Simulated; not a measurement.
# Tl2Au6O4, LDA with spin-orbit coupling: a self-consistent calculation at fixed positions

Program: an electronic-structure code (development build), plane waves with its own PAW datasets. The cell is a known structure type with other elements put in, at an estimated volume. It was generated, and needn't be a real material.

## Input

Lengths are in Å, energies in eV and positions fractional. Keys for the starting density, mixing and convergence are left out.

```yaml
crystal:
  lattice:
    - [4.698049, 0.0, 0.0]
    - [0.0, 5.596054, 0.0]
    - [0.0, 0.0, 7.507864]
  atoms:
    - { symbol: Tl, position: [0.25, 0.5, 0.57444] }
    - { symbol: Tl, position: [0.75, 0.5, 0.42556] }
    - { symbol: Au, position: [0.25, 0.20949, 0.78478] }
    - { symbol: Au, position: [0.25, 0.79051, 0.78478] }
    - { symbol: Au, position: [0.75, 0.79051, 0.21522] }
    - { symbol: Au, position: [0.75, 0.20949, 0.21522] }
    - { symbol: Au, position: [0.0, 0.0, 0.0] }
    - { symbol: Au, position: [0.5, 0.0, 0.0] }
    - { symbol: O, position: [0.25, 0.0, 0.3741] }
    - { symbol: O, position: [0.75, 0.0, 0.6259] }
    - { symbol: O, position: [0.25, 0.5, 0.1328] }
    - { symbol: O, position: [0.75, 0.5, 0.8672] }
kpoints:
  mp_grid: { grid: [4, 3, 3], shift: [0.0, 0.5, 0.5] }
magnetization:
  noncollinear: true
  spin_orbit: true
scf:
  occupations: { method: fermi_dirac, width: 0.0659 }
hamiltonian:
  pseudopotentials: { kind: paw_fr }
  xc: lda
basis:
  ecutwfc: 420
```

## Result

- Free energy: -101952.1683 eV per cell, -8496.0140 eV per atom (its zero depends on the PAW datasets)
- Energy extrapolated to zero smearing: -101952.0399 eV per cell
- Valence electrons: 164
- k-points at the start of the run: 12
- Spin: spinor wavefunctions, with every site's spin moment under 0.01 μB

Electrons near each atom are the smooth valence density's integral over a sphere (radii in Å: Tl 1.40, Au 1.40, O 0.95). The spheres may overlap, only waves up to 11 Å⁻¹ are summed, and the values aren't ionic charges.

| Atom | Electrons |
|---|---|
| Tl 1 | 11.98 |
| Tl 2 | 11.98 |
| Au 3 | 18.59 |
| Au 4 | 18.59 |
| Au 5 | 18.59 |
| Au 6 | 18.59 |
| Au 7 | 19.08 |
| Au 8 | 19.08 |
| O 9 | 5.20 |
| O 10 | 5.20 |
| O 11 | 5.21 |
| O 12 | 5.21 |

Long-wave Fourier components of the smooth valence density, as its integral over the cell times exp(-iG·r), in electrons:

| h k l | d, Å | Re | Im |
|---|---|---|---|
| 0 0 1 | 7.508 | 29.1 | 0.00 |
| 0 1 0 | 5.596 | 28.1 | 0.00 |
| 0 1 1 | 4.487 | 35.5 | 0.00 |
| 0 1 -1 | 4.487 | 35.5 | 0.00 |
| 1 0 1 | 3.983 | 48.5 | 0.00 |
| 1 0 -1 | 3.983 | -48.5 | 0.00 |
| 0 0 2 | 3.754 | -13.4 | 0.00 |
| 1 1 1 | 3.245 | 5.87 | 0.00 |
| 1 1 -1 | 3.245 | -5.87 | 0.00 |
| 1 -1 1 | 3.245 | 5.87 | 0.00 |
| 1 -1 -1 | 3.245 | -5.87 | 0.00 |
| 0 1 2 | 3.118 | 5.41 | 0.00 |
| 0 1 -2 | 3.118 | 5.41 | 0.00 |
| 1 0 2 | 2.933 | 8.58 | 0.00 |

A later search on this cell and these settings reached a lower state, so the state above isn't the ground state.
